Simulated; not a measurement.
# Tl4Hf2S6, a composed functional: a self-consistent calculation at fixed positions

Program: an electronic-structure code (development build), plane waves with its own PAW datasets. The cell is a slab in vacuum. It was generated, and needn't be a real material.

## Input

Lengths are in Å, energies in eV and positions fractional. Keys for the starting density, mixing and convergence are left out.

```yaml
crystal:
  lattice:
    - [7.779987, 0.0, 0.0]
    - [-1.566773, -10.890983, 0.0]
    - [0.0, 0.0, 20.17862783]
  atoms:
    - { symbol: Tl, position: [0.104664, 0.716409, 0.52544426] }
    - { symbol: Tl, position: [0.948656, 0.404301, 0.51086066] }
    - { symbol: Tl, position: [0.751944, 0.059078, 0.4848192] }
    - { symbol: Tl, position: [0.270581, 0.116305, 0.57876224] }
    - { symbol: Hf, position: [0.416512, 0.331326, 0.42632605] }
    - { symbol: Hf, position: [0.575343, 0.697223, 0.45193063] }
    - { symbol: S, position: [0.129891, 0.233839, 0.45913274] }
    - { symbol: S, position: [0.884031, 0.847396, 0.42123776] }
    - { symbol: S, position: [0.465142, 0.882584, 0.51835591] }
    - { symbol: S, position: [0.564941, 0.274686, 0.53521583] }
    - { symbol: S, position: [0.716622, 0.586874, 0.55520398] }
    - { symbol: S, position: [0.326306, 0.535644, 0.49834463] }
kpoints:
  mp_grid: { grid: [3, 2, 1], shift: [0.0, 0.0, 0.0] }
magnetization:
  spin_polarized: false
scf:
  occupations: { method: fermi_dirac, width: 0.0361 }
  lower_state_search: "off"
hamiltonian:
  pseudopotentials: { kind: paw }
  xc: { exchange: pbe, correlation: pbe }
efield:
  axis: 3
  dipole_correction: true
basis:
  ecutwfc: 420
```

## Result

- Free energy: -82632.9192 eV per cell, -6886.0766 eV per atom (its zero depends on the PAW datasets)
- Energy extrapolated to zero smearing: -82632.9107 eV per cell
- Valence electrons: 140
- k-points at the start of the run: 4
- Spin: not polarised

Electrons near each atom are the smooth valence density's integral over a sphere (radii in Å: Tl 1.40, Hf 1.40, S 1.32). The spheres may overlap, only waves up to 11 Å⁻¹ are summed, and the values aren't ionic charges.

| Atom | Electrons |
|---|---|
| Tl 1 | 11.15 |
| Tl 2 | 11.18 |
| Tl 3 | 11.17 |
| Tl 4 | 11.14 |
| Hf 5 | 23.75 |
| Hf 6 | 23.61 |
| S 7 | 5.28 |
| S 8 | 5.10 |
| S 9 | 5.15 |
| S 10 | 5.17 |
| S 11 | 5.07 |
| S 12 | 5.20 |

Long-wave Fourier components of the smooth valence density, as its integral over the cell times exp(-iG·r), in electrons:

| h k l | d, Å | Re | Im |
|---|---|---|---|
| 0 0 1 | 20.179 | -131 | -11.7 |
| 0 1 0 | 10.891 | -15.5 | -3.92 |
| 0 0 2 | 10.089 | 106 | 20.7 |
| 0 1 1 | 9.584 | 14.9 | 8.97 |
| 0 1 -1 | 9.584 | 15.0 | -4.27 |
| 1 0 0 | 7.701 | -29.2 | -3.05 |
| 0 1 2 | 7.401 | -13.2 | -9.58 |
| 0 1 -2 | 7.401 | -13.4 | 13.1 |
| 1 0 1 | 7.195 | 30.0 | 13.2 |
| 1 0 -1 | 7.195 | 22.6 | -10.0 |
| 1 -1 0 | 6.758 | 28.6 | 2.15 |
| 0 0 3 | 6.726 | -72.5 | -25.6 |
| 1 -1 1 | 6.408 | -15.9 | -19.8 |
| 1 -1 -1 | 6.408 | -32.1 | 11.5 |

This state isn't known to be the ground state.
